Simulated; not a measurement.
# FAuLi2, r2SCAN with spin-orbit coupling: a self-consistent calculation at fixed positions

Program: an electronic-structure code (development build), plane waves with its own PAW datasets. The cell is a known structure type with other elements put in, then strained and with its atoms displaced. It was generated, and needn't be a real material.

## Input

Lengths are in Å, energies in eV and positions fractional. Keys for the starting density, mixing and convergence are left out.

```yaml
crystal:
  lattice:
    - [0.014415, 2.952848, 2.969609]
    - [2.90419, 0.023414, 2.960611]
    - [2.979652, 3.019311, -0.052048]
  atoms:
    - { symbol: F, position: [0.995431, 0.99605, 0.006442] }
    - { symbol: Au, position: [0.764809, 0.711344, 0.748865] }
    - { symbol: Li, position: [0.506267, 0.509223, 0.479293] }
    - { symbol: Li, position: [0.235114, 0.239964, 0.264535] }
kpoints:
  mp_grid: { grid: [5, 5, 5], shift: [0.5, 0.5, 0.0] }
magnetization:
  noncollinear: true
  spin_orbit: true
scf:
  occupations: { method: gaussian, width: 0.0434 }
hamiltonian:
  pseudopotentials: { kind: paw_fr }
  xc: r2scan
basis:
  ecutwfc: 500
```

## Result

- Free energy: -14359.0524 eV per cell, -3589.7631 eV per atom (its zero depends on the PAW datasets)
- Energy extrapolated to zero smearing: -14359.0524 eV per cell
- Valence electrons: 32
- k-points at the start of the run: 63
- Spin: spinor wavefunctions, with every site's spin moment under 0.01 μB

Electrons near each atom are the smooth valence density's integral over a sphere (radii in Å: F 0.96, Au 1.40, Li 1.40). The spheres may overlap, only waves up to 11 Å⁻¹ are summed, and the values aren't ionic charges.

| Atom | Electrons |
|---|---|
| F 1 | 6.66 |
| Au 2 | 17.91 |
| Li 3 | 2.99 |
| Li 4 | 2.55 |

Long-wave Fourier components of the smooth valence density, as its integral over the cell times exp(-iG·r), in electrons:

| h k l | d, Å | Re | Im |
|---|---|---|---|
| 0 0 1 | 3.500 | 3.58 | 10.9 |
| 1 1 1 | 3.420 | 5.77 | -11.0 |
| 1 0 0 | 3.397 | 5.24 | 11.3 |
| 0 1 0 | 3.383 | 0.84 | 10.9 |
| 1 1 0 | 2.990 | -6.06 | -1.88 |
| 1 0 1 | 2.973 | -6.12 | 1.07 |
| 0 1 1 | 2.933 | -5.69 | -2.74 |
| 0 1 -1 | 2.123 | 14.8 | 2.05 |
| 1 1 2 | 2.120 | 14.9 | 1.36 |
| 1 0 -1 | 2.116 | 14.9 | -0.46 |
| 2 1 1 | 2.094 | 14.8 | 0.89 |
| 1 2 1 | 2.073 | 14.0 | 3.23 |
| 1 -1 0 | 2.057 | 14.1 | -2.35 |
| 1 1 -1 | 1.821 | 1.71 | 5.15 |

This state isn't known to be the ground state.
